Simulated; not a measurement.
# O3LaV, r2SCAN0: a self-consistent calculation at fixed positions

Program: an electronic-structure code (development build), plane waves with its own PAW datasets. The cell matches entry 4124856 of the Crystallography Open Database, at 0.969 times its volume per atom.

## Input

Lengths are in Å, energies in eV and positions fractional. Keys for the starting density, mixing and convergence are left out.

```yaml
crystal:
  lattice:
    - [3.86921325, 0.0, 0.0]
    - [0.0, 3.86921325, 0.0]
    - [0.0, 0.0, 3.86921325]
  atoms:
    - { symbol: O, position: [0.5, 0.5, 0.0], spin: 0.0 }
    - { symbol: O, position: [0.0, 0.5, 0.5], spin: 0.0 }
    - { symbol: O, position: [0.5, 0.0, 0.5], spin: 0.0 }
    - { symbol: La, position: [0.0, 0.0, 0.0], spin: 0.0 }
    - { symbol: V, position: [0.5, 0.5, 0.5], spin: 2.0 }
kpoints:
  mp_grid: { grid: [5, 5, 5], shift: [0, 0, 0] }
magnetization:
  spin_polarized: true
scf:
  occupations: { method: fermi_dirac }
hamiltonian:
  pseudopotentials: { kind: paw }
  xc: r2scan0
basis:
  ecutwfc: 500
```

## Result

- Free energy: -10893.2859 eV per cell, -2178.6572 eV per atom (its zero depends on the PAW datasets)
- Energy extrapolated to zero smearing: -10893.2859 eV per cell
- Valence electrons: 42
- k-points at the start of the run: 10
- Spin: collinear
- Total spin moment of the cell: about 2.0 μB

Electrons near each atom are the smooth valence density's integral over a sphere (radii in Å: O 0.95, La 1.40, V 1.40). The spheres may overlap, only waves up to 11 Å⁻¹ are summed, and the values aren't ionic charges. The spin moments are the program's own, from other spheres that don't overlap.

| Atom | Electrons | Spin moment, μB |
|---|---|---|
| O 1 | 5.84 | 0.03 |
| O 2 | 5.84 | 0.03 |
| O 3 | 5.84 | 0.03 |
| La 4 | 8.02 | 0.01 |
| V 5 | 13.48 | 1.48 |

Long-wave Fourier components of the smooth valence density, as the integral over the cell of the density times exp(-iG·r), in electrons:

| h k l | d, Å | Re | Im |
|---|---|---|---|
| 0 0 1 | 3.869 | -9.16 | 0.00 |
| 0 1 0 | 3.869 | -9.16 | 0.00 |
| 1 0 0 | 3.869 | -9.16 | 0.00 |
| 0 1 1 | 2.736 | 6.82 | 0.00 |
| 0 1 -1 | 2.736 | 6.71 | 0.00 |
| 1 0 1 | 2.736 | 6.71 | 0.00 |
| 1 0 -1 | 2.736 | 6.82 | 0.00 |
| 1 1 0 | 2.736 | 6.71 | 0.00 |
| 1 -1 0 | 2.736 | 6.82 | 0.00 |
| 1 1 1 | 2.234 | 6.26 | 0.00 |
| 1 1 -1 | 2.234 | 6.26 | 0.00 |
| 1 -1 1 | 2.234 | 6.26 | 0.00 |
| 1 -1 -1 | 2.234 | 6.17 | 0.00 |
| 0 0 2 | 1.935 | 15.5 | 0.00 |

This state isn't known to be the ground state. A hybrid can settle in a wrong state on a partly filled d or f shell, so these values are doubtful.
